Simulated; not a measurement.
# I2Mo2O2, PBEsol with spin-orbit coupling: a self-consistent calculation at fixed positions

Program: an electronic-structure code (development build), plane waves with its own PAW datasets. The cell is a known structure type with other elements put in, at an estimated volume. It was generated, and needn't be a real material.

## Input

Lengths are in Å, energies in eV and positions fractional. Keys for the starting density, mixing and convergence are left out.

```yaml
crystal:
  lattice:
    - [3.774908, 0.0, 0.0]
    - [0.0, 3.774908, 0.0]
    - [0.0, 0.0, 8.662243]
  atoms:
    - { symbol: I, position: [0.25, 0.25, 0.649] }
    - { symbol: I, position: [0.75, 0.75, 0.351] }
    - { symbol: Mo, position: [0.25, 0.25, 0.206], spin: 2, spin_axis: [1.0, 0.0, 0.0] }
    - { symbol: Mo, position: [0.75, 0.75, 0.794], spin: 2, spin_axis: [1.0, 0.0, 0.0] }
    - { symbol: O, position: [0.75, 0.25, 0.0] }
    - { symbol: O, position: [0.25, 0.75, 0.0] }
kpoints:
  mp_grid: { grid: [5, 5, 2], shift: [0.5, 0.5, 0.0] }
magnetization:
  noncollinear: true
  spin_orbit: true
scf:
  occupations: { method: gaussian, width: 0.2295 }
hamiltonian:
  pseudopotentials: { kind: paw_fr }
  xc: pbesol
basis:
  ecutwfc: 420
```

## Result

- Free energy: -25780.9711 eV per cell, -4296.8285 eV per atom (its zero depends on the PAW datasets)
- Energy extrapolated to zero smearing: -25780.9084 eV per cell
- Valence electrons: 74
- k-points at the start of the run: 50 (the crystal's symmetry wasn't imposed)
- Spin: spinor wavefunctions
- Total spin moment of the cell: about (2.7, 0.0, 0.0) μB

Electrons near each atom are the smooth valence density's integral over a sphere (radii in Å: I 1.40, Mo 1.40, O 0.95). The spheres may overlap, only waves up to 11 Å⁻¹ are summed, and the values aren't ionic charges. The spin moments are the program's own, under a smooth weight round each atom that overlaps its neighbours', so an atom can show some of a neighbour's spin and they needn't add up to the total.

| Atom | Electrons | Spin moment (x, y, z), μB |
|---|---|---|
| I 1 | 15.11 | 0.02, 0.00, -0.01 |
| I 2 | 15.11 | 0.02, 0.00, 0.01 |
| Mo 3 | 12.09 | 1.09, 0.00, 1.42 |
| Mo 4 | 12.09 | 1.09, 0.00, -1.42 |
| O 5 | 5.32 | -0.21, 0.00, 0.00 |
| O 6 | 5.32 | -0.21, 0.00, 0.00 |

Long-wave Fourier components of the smooth valence density, as its integral over the cell times exp(-iG·r), in electrons:

| h k l | d, Å | Re | Im |
|---|---|---|---|
| 0 0 1 | 8.662 | 0.06 | 0.00 |
| 0 0 2 | 4.331 | -14.3 | 0.00 |
| 0 1 1 | 3.461 | 1.42 | 0.00 |
| 0 1 -1 | 3.461 | -1.42 | 0.00 |
| 1 0 1 | 3.461 | 1.42 | 0.00 |
| 1 0 -1 | 3.461 | -1.42 | 0.00 |
| 0 0 3 | 2.887 | 16.3 | 0.00 |
| 0 1 2 | 2.846 | -25.8 | 0.00 |
| 0 1 -2 | 2.846 | 25.8 | 0.00 |
| 1 0 2 | 2.846 | -25.8 | 0.00 |
| 1 0 -2 | 2.846 | 25.8 | 0.00 |
| 1 1 0 | 2.669 | -23.5 | 0.00 |
| 1 -1 0 | 2.669 | 23.5 | 0.00 |
| 1 1 1 | 2.551 | 14.5 | 0.00 |

This state isn't known to be the ground state.
